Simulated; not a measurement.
# Be4Ag4Br2Li2H2, r2SCAN: a self-consistent calculation at fixed positions

Program: an electronic-structure code (development build), plane waves with its own PAW datasets. The cell is a stack of two films. It was generated, and needn't be a real material.

## Input

Lengths are in Å, energies in eV and positions fractional. Keys for the starting density, mixing and convergence are left out.

```yaml
crystal:
  lattice:
    - [3.465364, 0.001563, -0.00314]
    - [-0.001563, -3.452495, 0.002814]
    - [-0.016599, -0.014876, 18.259151]
  atoms:
    - { symbol: Be, position: [0.885256, 0.404195, 0.013345] }
    - { symbol: Be, position: [0.888379, 0.376123, 0.145667] }
    - { symbol: Be, position: [0.887321, 0.341749, 0.282422] }
    - { symbol: Be, position: [0.854933, 0.378298, 0.411192] }
    - { symbol: Ag, position: [0.397443, 0.81691, 0.096518] }
    - { symbol: Ag, position: [0.393523, 0.849238, 0.217818] }
    - { symbol: Ag, position: [0.392479, 0.87527, 0.340604] }
    - { symbol: Ag, position: [0.350554, 0.848681, 0.462644] }
    - { symbol: Br, position: [0.019675, 0.78815, 0.592376] }
    - { symbol: Br, position: [0.54207, 0.265913, 0.901966] }
    - { symbol: Li, position: [0.016874, 0.692514, 0.836154] }
    - { symbol: Li, position: [0.527374, 0.203177, 0.660681] }
    - { symbol: H, position: [0.001855, 0.282507, 0.755663] }
    - { symbol: H, position: [0.51485, 0.763981, 0.760238] }
kpoints:
  mp_grid: { grid: [5, 5, 1], shift: [0.0, 0.0, 0.0] }
magnetization:
  spin_polarized: false
scf:
  occupations: { method: gaussian, width: 0.0728 }
  lower_state_search: "off"
hamiltonian:
  pseudopotentials: { kind: paw }
  xc: r2scan
basis:
  ecutwfc: 500
```

## Result

- Free energy: -36811.5195 eV per cell, -2629.3943 eV per atom (its zero depends on the PAW datasets)
- Energy extrapolated to zero smearing: -36811.5181 eV per cell
- Valence electrons: 106
- k-points at the start of the run: 13
- Spin: not polarised

Electrons near each atom are the smooth valence density's integral over a sphere (radii in Å: Be 1.31, Ag 1.40, Br 1.40, Li 1.40, H 0.66). The spheres may overlap, only waves up to 11 Å⁻¹ are summed, and the values aren't ionic charges.

| Atom | Electrons |
|---|---|
| Be 1 | 1.33 |
| Be 2 | 1.65 |
| Be 3 | 1.63 |
| Be 4 | 1.55 |
| Ag 5 | 18.36 |
| Ag 6 | 18.62 |
| Ag 7 | 18.62 |
| Ag 8 | 18.31 |
| Br 9 | 6.18 |
| Br 10 | 6.15 |
| Li 11 | 2.63 |
| Li 12 | 2.50 |
| H 13 | 0.53 |
| H 14 | 0.52 |

Long-wave Fourier components of the smooth valence density, as its integral over the cell times exp(-iG·r), in electrons:

| h k l | d, Å | Re | Im |
|---|---|---|---|
| 0 0 1 | 18.259 | -8.21 | -39.1 |
| 0 0 2 | 9.130 | -1.22 | 1.07 |
| 0 0 3 | 6.086 | -9.89 | -7.55 |
| 0 0 4 | 4.565 | -9.76 | 0.94 |
| 0 0 5 | 3.652 | -10.5 | -9.78 |
| 1 0 0 | 3.465 | -38.8 | -34.1 |
| 0 1 0 | 3.453 | 29.8 | 42.8 |
| 1 0 -1 | 3.406 | 21.2 | -18.6 |
| 1 0 1 | 3.404 | -23.1 | 34.4 |
| 0 1 1 | 3.393 | 18.8 | -27.3 |
| 0 1 -1 | 3.391 | -36.4 | 12.4 |
| 1 0 -2 | 3.242 | 2.51 | 0.57 |
| 1 0 2 | 3.238 | 4.15 | -2.93 |
| 0 1 2 | 3.231 | 2.89 | 2.09 |

This state isn't known to be the ground state.
